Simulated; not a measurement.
# ReErO6Ba2, r2SCAN +U: a self-consistent calculation at fixed positions

Program: an electronic-structure code (development build), plane waves with its own PAW datasets. The cell is a known structure type with other elements put in, at an estimated volume. It was generated, and needn't be a real material.

## Input

Lengths are in Å, energies in eV and positions fractional. Keys for the starting density, mixing and convergence are left out.

```yaml
crystal:
  lattice:
    - [0.0, 4.156418, 4.156418]
    - [4.156418, 0.0, 4.156418]
    - [4.156418, 4.156418, 0.0]
  atoms:
    - { symbol: Re, position: [0.0, 0.0, 0.0] }
    - { symbol: Er, position: [0.5, 0.5, 0.5] }
    - { symbol: O, position: [0.75, 0.25, 0.25] }
    - { symbol: O, position: [0.25, 0.75, 0.25] }
    - { symbol: O, position: [0.25, 0.75, 0.75] }
    - { symbol: O, position: [0.75, 0.25, 0.75] }
    - { symbol: O, position: [0.25, 0.25, 0.75] }
    - { symbol: O, position: [0.75, 0.75, 0.25] }
    - { symbol: Ba, position: [0.25, 0.25, 0.25] }
    - { symbol: Ba, position: [0.75, 0.75, 0.75] }
kpoints:
  mp_grid: { grid: [4, 4, 4], shift: [0.0, 0.0, 0.0] }
magnetization:
  spin_polarized: false
scf:
  occupations: { method: fermi_dirac }
hamiltonian:
  pseudopotentials: { kind: paw }
  xc: r2scan
  hubbard:
    projectors: all-electron-ortho-atomic
    sites:
      - { species: Er, l: f, u_eff: 5.26 }
      - { species: Re, l: d, u_eff: 3.13 }
basis:
  ecutwfc: 500
```

## Result

- Free energy: -38323.1136 eV per cell, -3832.3114 eV per atom (its zero depends on the PAW datasets)
- Energy extrapolated to zero smearing: -38323.0301 eV per cell
- Valence electrons: 93
- k-points at the start of the run: 36 (the crystal's symmetry wasn't imposed)
- Spin: not polarised

Electrons near each atom are the smooth valence density's integral over a sphere (radii in Å: Re 1.40, Er 1.40, O 0.95, Ba 1.40). The spheres may overlap, only waves up to 11 Å⁻¹ are summed, and the values aren't ionic charges.

| Atom | Electrons |
|---|---|
| Re 1 | 13.62 |
| Er 2 | 20.76 |
| O 3 | 5.73 |
| O 4 | 5.73 |
| O 5 | 5.73 |
| O 6 | 5.73 |
| O 7 | 5.73 |
| O 8 | 5.73 |
| Ba 9 | 7.36 |
| Ba 10 | 7.36 |

Eigenvalues of the Hubbard occupation matrices (for one spin):

- Re 1 5d: 0.35 0.37 0.40 0.45 0.88
- Er 2 4f: 0.03 0.56 0.99 1.00 1.00 1.00 1.00

Long-wave Fourier components of the smooth valence density, as its integral over the cell times exp(-iG·r), in electrons:

| h k l | d, Å | Re | Im |
|---|---|---|---|
| 0 0 1 | 4.799 | -6.81 | 0.00 |
| 0 1 0 | 4.799 | -6.86 | 0.00 |
| 1 0 0 | 4.799 | -6.81 | 0.00 |
| 1 1 1 | 4.799 | -6.82 | 0.00 |
| 0 1 1 | 4.156 | 27.3 | 0.00 |
| 1 0 1 | 4.156 | 27.3 | 0.00 |
| 1 1 0 | 4.156 | 27.3 | 0.00 |
| 0 1 -1 | 2.939 | 19.6 | 0.00 |
| 1 0 -1 | 2.939 | 19.9 | 0.00 |
| 1 1 2 | 2.939 | 19.8 | 0.00 |
| 1 2 1 | 2.939 | 19.6 | 0.00 |
| 1 -1 0 | 2.939 | 19.7 | 0.00 |
| 2 1 1 | 2.939 | 19.8 | 0.00 |
| 1 1 -1 | 2.506 | -6.18 | 0.00 |

This state isn't known to be the ground state.
